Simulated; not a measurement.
# Cu2F6, r2SCAN +U: a self-consistent calculation at fixed positions

Program: an electronic-structure code (development build), plane waves with its own PAW datasets. The cell is a known structure type with other elements put in, at an estimated volume. It was generated, and needn't be a real material.

## Input

Lengths are in Å, energies in eV and positions fractional. Keys for the starting density, mixing and convergence are left out.

```yaml
crystal:
  lattice:
    - [3.78520791, 0.0, 0.0]
    - [0.0, 3.78520791, 0.0]
    - [0.0, 0.0, 7.57041581]
  atoms:
    - { symbol: Cu, position: [0.0, 0.0, 0.0], spin: 2.0 }
    - { symbol: Cu, position: [0.0, 0.0, 0.5], spin: 2.0 }
    - { symbol: F, position: [0.5, 0.0, 0.0] }
    - { symbol: F, position: [0.5, 0.0, 0.5] }
    - { symbol: F, position: [0.0, 0.5, 0.0] }
    - { symbol: F, position: [0.0, 0.5, 0.5] }
    - { symbol: F, position: [0.0, 0.0, 0.25] }
    - { symbol: F, position: [0.0, 0.0, 0.75] }
kpoints:
  mp_grid: { grid: [5, 5, 3], shift: [0.5, 0.5, 0.5] }
magnetization:
  spin_polarized: true
scf:
  occupations: { method: gaussian, width: 0.0235 }
hamiltonian:
  pseudopotentials: { kind: paw }
  xc: r2scan
  hubbard:
    projectors: all-electron-ortho-atomic
    sites: [{ species: Cu, l: d, u_eff: 6.4 }]
basis:
  ecutwfc: 500
```

## Result

- Free energy: -18112.1510 eV per cell, -2264.0189 eV per atom (its zero depends on the PAW datasets)
- Energy extrapolated to zero smearing: -18112.1510 eV per cell
- Valence electrons: 80
- k-points at the start of the run: 38 (the crystal's symmetry wasn't imposed)
- Spin: collinear
- Total spin moment of the cell: about 0.0 μB

Electrons near each atom are the smooth valence density's integral over a sphere (radii in Å: Cu 1.40, F 0.96). The spheres may overlap, only waves up to 11 Å⁻¹ are summed, and the values aren't ionic charges. The spin moments are the program's own, from other spheres that don't overlap.

| Atom | Electrons | Spin moment, μB |
|---|---|---|
| Cu 1 | 19.28 | -1.30 |
| Cu 2 | 19.28 | 1.30 |
| F 3 | 6.73 | -0.17 |
| F 4 | 6.73 | 0.17 |
| F 5 | 6.73 | -0.17 |
| F 6 | 6.73 | 0.17 |
| F 7 | 6.71 | 0.00 |
| F 8 | 6.71 | 0.00 |

Long-wave Fourier components of the smooth valence density, as its integral over the cell times exp(-iG·r), in electrons:

| h k l | d, Å | Re | Im |
|---|---|---|---|
| 0 1 0 | 3.785 | 42.7 | 0.00 |
| 1 0 0 | 3.785 | 42.7 | 0.00 |
| 0 0 2 | 3.785 | 42.7 | 0.00 |
| 1 1 0 | 2.676 | 16.5 | 0.00 |
| 1 -1 0 | 2.676 | 16.5 | 0.00 |
| 0 1 2 | 2.676 | 16.5 | 0.00 |
| 0 1 -2 | 2.676 | 16.5 | 0.00 |
| 1 0 2 | 2.676 | 16.5 | 0.00 |
| 1 0 -2 | 2.676 | 16.5 | 0.00 |
| 1 1 2 | 2.185 | -2.25 | 0.00 |
| 1 1 -2 | 2.185 | -2.25 | 0.00 |
| 1 -1 2 | 2.185 | -2.25 | 0.00 |
| 1 -1 -2 | 2.185 | -2.25 | 0.00 |
| 0 2 0 | 1.893 | 44.0 | 0.00 |

This state isn't known to be the ground state.
